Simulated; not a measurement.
# Mn2S4K4, PBE: a self-consistent calculation at fixed positions

Program: an electronic-structure code (development build), plane waves with its own PAW datasets. The cell is strained, with displaced atoms. It was generated, and needn't be a real material.

## Input

Lengths are in Å, energies in eV and positions fractional. Keys for the starting density, mixing and convergence are left out.

```yaml
crystal:
  lattice:
    - [0.02928, 0.068899, 5.958533]
    - [7.043837, 0.136696, 0.032848]
    - [3.631867, 6.497612, -2.892394]
  atoms:
    - { symbol: Mn, position: [0.249784, 0.988412, 0.003342] }
    - { symbol: Mn, position: [0.728375, 0.035422, 0.989542] }
    - { symbol: S, position: [0.861047, 0.302287, 0.776597] }
    - { symbol: S, position: [0.115963, 0.690189, 0.20886] }
    - { symbol: S, position: [0.617581, 0.114934, 0.209167] }
    - { symbol: S, position: [0.402496, 0.916858, 0.787513] }
    - { symbol: K, position: [0.138235, 0.206888, 0.280822] }
    - { symbol: K, position: [0.890403, 0.7853, 0.718357] }
    - { symbol: K, position: [0.344765, 0.484784, 0.711255] }
    - { symbol: K, position: [0.644179, 0.491468, 0.305165] }
kpoints:
  mp_grid: { grid: [4, 3, 3], shift: [0.0, 0.5, 0.0] }
magnetization:
  spin_polarized: false
scf:
  occupations: { method: fermi_dirac }
  lower_state_search: "off"
hamiltonian:
  pseudopotentials: { kind: paw }
  xc: pbe
basis:
  ecutwfc: 420
```

## Result

- Free energy: -17562.6507 eV per cell, -1756.2651 eV per atom (its zero depends on the PAW datasets)
- Energy extrapolated to zero smearing: -17562.4477 eV per cell
- Valence electrons: 90
- k-points at the start of the run: 19
- Spin: not polarised

Electrons near each atom are the smooth valence density's integral over a sphere (radii in Å: Mn 1.40, S 1.32, K 1.40). The spheres may overlap, only waves up to 11 Å⁻¹ are summed, and the values aren't ionic charges.

| Atom | Electrons |
|---|---|
| Mn 1 | 14.23 |
| Mn 2 | 14.39 |
| S 3 | 5.34 |
| S 4 | 5.28 |
| S 5 | 5.28 |
| S 6 | 5.26 |
| K 7 | 7.85 |
| K 8 | 7.84 |
| K 9 | 7.86 |
| K 10 | 7.86 |

Long-wave Fourier components of the smooth valence density, as its integral over the cell times exp(-iG·r), in electrons:

| h k l | d, Å | Re | Im |
|---|---|---|---|
| 0 0 1 | 6.459 | 24.7 | 0.91 |
| 0 1 1 | 6.284 | 21.6 | -0.76 |
| 0 1 0 | 6.084 | 20.1 | -3.94 |
| 1 0 0 | 5.456 | -0.91 | -0.39 |
| 1 0 -1 | 5.365 | -0.87 | -0.71 |
| 1 1 0 | 4.568 | 4.32 | 2.01 |
| 1 -1 -1 | 4.528 | -6.23 | 0.52 |
| 1 1 1 | 3.805 | -6.06 | -0.06 |
| 0 1 2 | 3.738 | 32.4 | 0.25 |
| 1 -1 -2 | 3.721 | -7.78 | -0.37 |
| 1 -1 0 | 3.694 | -1.32 | -2.76 |
| 1 1 -1 | 3.658 | 8.57 | 1.27 |
| 0 1 -1 | 3.612 | 34.2 | -2.01 |
| 1 0 1 | 3.527 | -2.03 | -0.16 |

This state isn't known to be the ground state.
